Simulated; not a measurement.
# Se2Au2B2, HSE06: a self-consistent calculation at fixed positions

Program: an electronic-structure code (development build), plane waves with its own PAW datasets. The cell is a known structure type with other elements put in, then strained and with its atoms displaced. It was generated, and needn't be a real material.

## Input

Lengths are in Å, energies in eV and positions fractional. Keys for the starting density, mixing and convergence are left out.

```yaml
crystal:
  lattice:
    - [4.214014, -0.016666, -0.000183]
    - [-2.12144, 3.571617, -0.069307]
    - [-0.000295, -0.129429, 6.679067]
  atoms:
    - { symbol: Se, position: [0.006934, 0.990182, 0.508285] }
    - { symbol: Au, position: [0.621199, 0.324531, 0.228268] }
    - { symbol: Au, position: [0.640384, 0.332907, 0.78052] }
    - { symbol: Se, position: [0.018907, 0.974234, 0.998543] }
    - { symbol: B, position: [0.404789, 0.681314, 0.264105] }
    - { symbol: B, position: [0.358451, 0.690936, 0.707903] }
kpoints:
  mp_grid: { grid: [3, 3, 2], shift: [0, 0, 0] }
magnetization:
  spin_polarized: false
scf:
  occupations: { method: fermi_dirac }
hamiltonian:
  pseudopotentials: { kind: paw }
  xc: hse06
basis:
  ecutwfc: 420
```

## Result

The hybrid ran on the mesh above. Its free energy and density were then corrected to a 5×5×3 mesh, by adding the change that a PBE run showed between the two meshes.

- Free energy: -37549.7001 eV per cell, -6258.2833 eV per atom (its zero depends on the PAW datasets)
- Valence electrons: 76
- k-points at the start of the run: 10
- Spin: not polarised

Electrons near each atom are the smooth valence density's integral over a sphere (radii in Å: Se 1.40, Au 1.40, B 1.15). The spheres may overlap, only waves up to 11 Å⁻¹ are summed, and the values aren't ionic charges.

| Atom | Electrons |
|---|---|
| Se 1 | 14.76 |
| Au 2 | 17.95 |
| Au 3 | 17.90 |
| Se 4 | 14.91 |
| B 5 | 2.33 |
| B 6 | 2.21 |

Long-wave Fourier components of the smooth valence density, as its integral over the cell times exp(-iG·r), in electrons:

| h k l | d, Å | Re | Im |
|---|---|---|---|
| 0 0 1 | 6.675 | 4.71 | 0.67 |
| 1 -1 0 | 3.639 | 13.8 | -27.2 |
| 1 0 0 | 3.614 | 3.33 | 15.5 |
| 0 1 0 | 3.561 | 9.82 | -17.9 |
| 0 0 2 | 3.338 | -3.77 | -0.10 |
| 1 -1 1 | 3.222 | -1.57 | -6.71 |
| 1 0 -1 | 3.205 | -1.78 | 0.34 |
| 0 1 -1 | 3.194 | -1.43 | -3.11 |
| 1 -1 -1 | 3.170 | -1.36 | -5.61 |
| 1 0 1 | 3.152 | -3.06 | 4.52 |
| 0 1 1 | 3.092 | -2.21 | -2.49 |
| 1 -1 2 | 2.484 | 25.6 | 11.1 |
| 0 1 -2 | 2.484 | 26.7 | 18.1 |
| 1 0 -2 | 2.477 | 33.4 | -12.6 |

This state isn't known to be the ground state.
